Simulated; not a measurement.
# SrFeO2, PBE: a self-consistent calculation at fixed positions

Program: an electronic-structure code (development build), plane waves with its own PAW datasets. The cell is a known structure type with other elements put in, then strained and with its atoms displaced. It was generated, and needn't be a real material.

## Input

Lengths are in Å, energies in eV and positions fractional. Keys for the starting density, mixing and convergence are left out.

```yaml
crystal:
  lattice:
    - [4.081833, -0.001241, -0.012381]
    - [-0.001241, 4.0498, 0.002712]
    - [-0.010674, 0.002338, 3.500845]
  atoms:
    - { symbol: Sr, position: [0.492796, 0.478596, 0.485158] }
    - { symbol: Fe, position: [0.984753, 0.014561, 0.037559] }
    - { symbol: O, position: [0.495851, 0.997009, 0.984733] }
    - { symbol: O, position: [0.014616, 0.521614, 0.965572] }
kpoints:
  mp_grid: { grid: [5, 5, 5], shift: [0.0, 0.5, 0.5] }
magnetization:
  spin_polarized: false
scf:
  occupations: { method: fermi_dirac }
  lower_state_search: "off"
hamiltonian:
  pseudopotentials: { kind: paw }
  xc: pbe
basis:
  ecutwfc: 420
```

## Result

- Free energy: -9160.8766 eV per cell, -2290.2192 eV per atom (its zero depends on the PAW datasets)
- Energy extrapolated to zero smearing: -9160.7673 eV per cell
- Valence electrons: 38
- k-points at the start of the run: 63
- Spin: not polarised

Electrons near each atom are the smooth valence density's integral over a sphere (radii in Å: Sr 1.40, Fe 1.40, O 0.95). The spheres may overlap, only waves up to 11 Å⁻¹ are summed, and the values aren't ionic charges.

| Atom | Electrons |
|---|---|
| Sr 1 | 8.09 |
| Fe 2 | 15.64 |
| O 3 | 5.60 |
| O 4 | 5.60 |

Long-wave Fourier components of the smooth valence density, as its integral over the cell times exp(-iG·r), in electrons:

| h k l | d, Å | Re | Im |
|---|---|---|---|
| 1 0 0 | 4.082 | 6.69 | 0.35 |
| 0 1 0 | 4.050 | 6.81 | -1.23 |
| 0 0 1 | 3.501 | 16.1 | -1.85 |
| 1 -1 0 | 2.876 | 6.61 | 1.48 |
| 1 1 0 | 2.874 | 6.86 | 1.64 |
| 1 0 -1 | 2.665 | 13.7 | 2.29 |
| 0 1 1 | 2.650 | 13.7 | -2.36 |
| 1 0 1 | 2.649 | 14.3 | -0.92 |
| 0 1 -1 | 2.647 | 14.5 | 2.78 |
| 1 -1 -1 | 2.228 | -1.27 | 5.25 |
| 1 1 -1 | 2.225 | -0.48 | 3.62 |
| 1 1 1 | 2.218 | -0.64 | -3.34 |
| 1 -1 1 | 2.216 | -0.41 | -1.68 |
| 2 0 0 | 2.041 | 17.0 | 1.47 |

This state isn't known to be the ground state.
